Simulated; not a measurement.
# OCGeFH5, a composed functional: a self-consistent calculation at fixed positions

Program: an electronic-structure code (development build), plane waves with its own PAW datasets. The system is an isolated atom, molecule or cluster in a periodic box.

## Input

Lengths are in Å, energies in eV and positions fractional. Keys for the starting density, mixing and convergence are left out.

```yaml
crystal:
  lattice:
    - [11.58793, 0.0, 0.0]
    - [0.0, 12.853145, 0.0]
    - [0.0, 0.0, 11.159641]
  atoms:
    - { symbol: O, position: [0.488424079, 0.398449998, 0.413533169] }
    - { symbol: C, position: [0.569575709, 0.471165158, 0.461916333] }
    - { symbol: Ge, position: [0.479037651, 0.588582687, 0.523695248] }
    - { symbol: F, position: [0.454490781, 0.341074794, 0.497200466] }
    - { symbol: H, position: [0.621685345, 0.499073189, 0.392833765] }
    - { symbol: H, position: [0.61142444, 0.436231314, 0.528172756] }
    - { symbol: H, position: [0.5504984, 0.655734279, 0.607166235] }
    - { symbol: H, position: [0.4354409, 0.658925206, 0.426376057] }
    - { symbol: H, position: [0.378314655, 0.548736314, 0.599071447] }
kpoints:
  mp_grid: { grid: [1, 1, 1], shift: [0.0, 0.0, 0.0] }
magnetization:
  spin_polarized: false
scf:
  occupations: { method: fermi_dirac }
  lower_state_search: "off"
hamiltonian:
  pseudopotentials: { kind: paw }
  xc: { exchange: r2scan, correlation: pbesol }
basis:
  ecutwfc: 500
```

## Result

- Free energy: -6016.5984 eV per cell, -668.5109 eV per atom (its zero depends on the PAW datasets)
- Energy extrapolated to zero smearing: -6016.5984 eV per cell
- Valence electrons: 36
- k-points at the start of the run: 1
- Spin: not polarised

Electrons near each atom are the smooth valence density's integral over a sphere (radii in Å: O 0.95, C 1.06, Ge 1.40, F 0.96, H 0.66). The spheres may overlap, only waves up to 11 Å⁻¹ are summed, and the values aren't ionic charges.

| Atom | Electrons |
|---|---|
| O 1 | 6.21 |
| C 2 | 4.78 |
| Ge 3 | 13.71 |
| F 4 | 7.06 |
| H 5 | 0.94 |
| H 6 | 1.02 |
| H 7 | 0.71 |
| H 8 | 0.72 |
| H 9 | 0.70 |

Long-wave Fourier components of the smooth valence density, as its integral over the cell times exp(-iG·r), in electrons:

| h k l | d, Å | Re | Im |
|---|---|---|---|
| 0 1 0 | 12.853 | -27.7 | -1.31 |
| 1 0 0 | 11.588 | -33.3 | -2.11 |
| 0 0 1 | 11.160 | -33.1 | -1.75 |
| 1 1 0 | 8.607 | 25.4 | 2.05 |
| 1 -1 0 | 8.607 | 25.7 | -0.34 |
| 0 1 1 | 8.427 | 22.0 | 2.65 |
| 0 1 -1 | 8.427 | 28.8 | -0.25 |
| 1 0 1 | 8.038 | 31.4 | 3.73 |
| 1 0 -1 | 8.038 | 30.0 | 0.39 |
| 1 1 1 | 6.815 | -20.9 | -3.21 |
| 1 1 -1 | 6.815 | -25.7 | -0.59 |
| 1 -1 1 | 6.815 | -27.7 | -1.23 |
| 1 -1 -1 | 6.815 | -19.6 | 1.63 |
| 0 2 0 | 6.427 | 9.22 | -0.32 |

This state isn't known to be the ground state.
